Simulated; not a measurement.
# Ca6As2, a composed functional: a self-consistent calculation at fixed positions

Program: an electronic-structure code (development build), plane waves with its own PAW datasets. The cell is a known structure type with other elements put in, then strained and with its atoms displaced. It was generated, and needn't be a real material.

## Input

Lengths are in Å, energies in eV and positions fractional. Keys for the starting density, mixing and convergence are left out.

```yaml
crystal:
  lattice:
    - [2.677148, 4.498898, -0.091153]
    - [-2.607764, 4.458839, -0.040511]
    - [-0.08988, -0.134914, 9.559941]
  atoms:
    - { symbol: Ca, position: [0.04222, 0.984064, 0.266436] }
    - { symbol: Ca, position: [0.019295, 0.992858, 0.765994] }
    - { symbol: Ca, position: [0.306521, 0.358341, 0.582497] }
    - { symbol: Ca, position: [0.668742, 0.654537, 0.077953] }
    - { symbol: Ca, position: [0.345529, 0.310645, 0.905245] }
    - { symbol: Ca, position: [0.707603, 0.61608, 0.399273] }
    - { symbol: As, position: [0.37111, 0.347756, 0.250165] }
    - { symbol: As, position: [0.700419, 0.664775, 0.748761] }
kpoints:
  mp_grid: { grid: [3, 3, 1], shift: [0, 0, 0] }
magnetization:
  spin_polarized: false
scf:
  occupations: { method: fermi_dirac, width: 0.0159 }
hamiltonian:
  pseudopotentials: { kind: paw }
  xc: { exchange: pbesol, correlation: pbesol, exx: { coeff: 0.07 } }
basis:
  ecutwfc: 420
```

## Result

The hybrid ran on the mesh above. Its free energy and density were then corrected to a 4×4×2 mesh, by adding the change that a PBEsol run showed between the two meshes.

- Free energy: -20411.3472 eV per cell, -2551.4184 eV per atom (its zero depends on the PAW datasets)
- Valence electrons: 90
- k-points at the start of the run: 5
- Spin: not polarised

Electrons near each atom are the smooth valence density's integral over a sphere (radii in Å: Ca 1.40, As 1.40). The spheres may overlap, only waves up to 11 Å⁻¹ are summed, and the values aren't ionic charges.

| Atom | Electrons |
|---|---|
| Ca 1 | 8.50 |
| Ca 2 | 8.50 |
| Ca 3 | 8.46 |
| Ca 4 | 8.46 |
| Ca 5 | 8.49 |
| Ca 6 | 8.51 |
| As 7 | 14.01 |
| As 8 | 13.99 |

Long-wave Fourier components of the smooth valence density, as its integral over the cell times exp(-iG·r), in electrons:

| h k l | d, Å | Re | Im |
|---|---|---|---|
| 0 0 1 | 9.556 | 0.18 | -0.05 |
| 0 0 2 | 4.778 | -26.8 | 4.33 |
| 1 0 0 | 4.581 | -10.1 | 0.52 |
| 0 1 0 | 4.521 | -15.6 | 0.03 |
| 1 1 0 | 4.477 | -10.2 | 0.32 |
| 1 0 -1 | 4.181 | 5.21 | -3.25 |
| 1 1 -1 | 4.099 | -7.62 | 5.46 |
| 0 1 1 | 4.089 | -5.59 | 2.72 |
| 0 1 -1 | 4.084 | 10.4 | -1.58 |
| 1 0 1 | 4.082 | -10.5 | 4.98 |
| 1 1 1 | 4.010 | 7.05 | -6.94 |
| 1 0 -2 | 3.359 | -4.42 | -2.25 |
| 1 1 -2 | 3.315 | -8.05 | -2.92 |
| 0 1 2 | 3.286 | -4.40 | 0.41 |

This state isn't known to be the ground state.
